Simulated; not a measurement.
# Li2Nb2O4, a composed functional: a self-consistent calculation at fixed positions

Program: an electronic-structure code (development build), plane waves with its own PAW datasets. The cell matches entry 1008671 of the Crystallography Open Database, at 1.037 times its volume per atom.

## Input

Lengths are in Å, energies in eV and positions fractional. Keys for the starting density, mixing and convergence are left out.

```yaml
crystal:
  lattice:
    - [2.95700013, 0.0, 0.0]
    - [-1.47850006, 2.56083702, 0.0]
    - [0.0, 0.0, 10.5879029]
  atoms:
    - { symbol: Li, position: [0.0, 0.0, 0.0] }
    - { symbol: Li, position: [0.0, 0.0, 0.5] }
    - { symbol: Nb, position: [0.3333, 0.6667, 0.75] }
    - { symbol: Nb, position: [0.6666, 0.3333, 0.25] }
    - { symbol: O, position: [0.3333, 0.6667, 0.1285] }
    - { symbol: O, position: [0.6666, 0.3333, 0.6285] }
    - { symbol: O, position: [0.3333, 0.6667, 0.3715] }
    - { symbol: O, position: [0.6667, 0.3334, 0.8715] }
kpoints:
  mp_grid: { grid: [7, 7, 2], shift: [0.0, 0.0, 0.5] }
magnetization:
  spin_polarized: false
scf:
  occupations: { method: fermi_dirac }
  lower_state_search: "off"
hamiltonian:
  pseudopotentials: { kind: paw }
  xc: { exchange: r2scan, correlation: pbesol }
basis:
  ecutwfc: 500
```

## Result

- Free energy: -11842.9693 eV per cell, -1480.3712 eV per atom (its zero depends on the PAW datasets)
- Energy extrapolated to zero smearing: -11842.9692 eV per cell
- Valence electrons: 56
- k-points at the start of the run: 49
- Spin: not polarised

Electrons near each atom are the smooth valence density's integral over a sphere (radii in Å: Li 1.40, Nb 1.40, O 0.95). The spheres may overlap, only waves up to 11 Å⁻¹ are summed, and the values aren't ionic charges.

| Atom | Electrons |
|---|---|
| Li 1 | 3.06 |
| Li 2 | 3.06 |
| Nb 3 | 11.72 |
| Nb 4 | 11.72 |
| O 5 | 5.80 |
| O 6 | 5.80 |
| O 7 | 5.80 |
| O 8 | 5.80 |

Long-wave Fourier components of the smooth valence density, as its integral over the cell times exp(-iG·r), in electrons:

| h k l | d, Å | Re | Im |
|---|---|---|---|
| 0 0 2 | 5.294 | -16.5 | 0.00 |
| 0 0 4 | 2.647 | -1.02 | 0.00 |
| 1 0 0 | 2.561 | -10.0 | 0.00 |
| 1 -1 0 | 2.561 | -10.0 | 0.00 |
| 0 1 0 | 2.561 | -10.0 | 0.00 |
| 1 0 1 | 2.489 | -0.55 | 0.00 |
| 1 0 -1 | 2.489 | 0.55 | 0.00 |
| 1 -1 1 | 2.489 | 0.55 | 0.00 |
| 1 -1 -1 | 2.489 | -0.55 | 0.00 |
| 0 1 1 | 2.489 | 0.55 | 0.00 |
| 0 1 -1 | 2.489 | -0.55 | 0.00 |
| 1 0 2 | 2.305 | 8.13 | 0.00 |
| 1 0 -2 | 2.305 | 8.13 | 0.00 |
| 1 -1 2 | 2.305 | 8.13 | 0.00 |

This state isn't known to be the ground state.
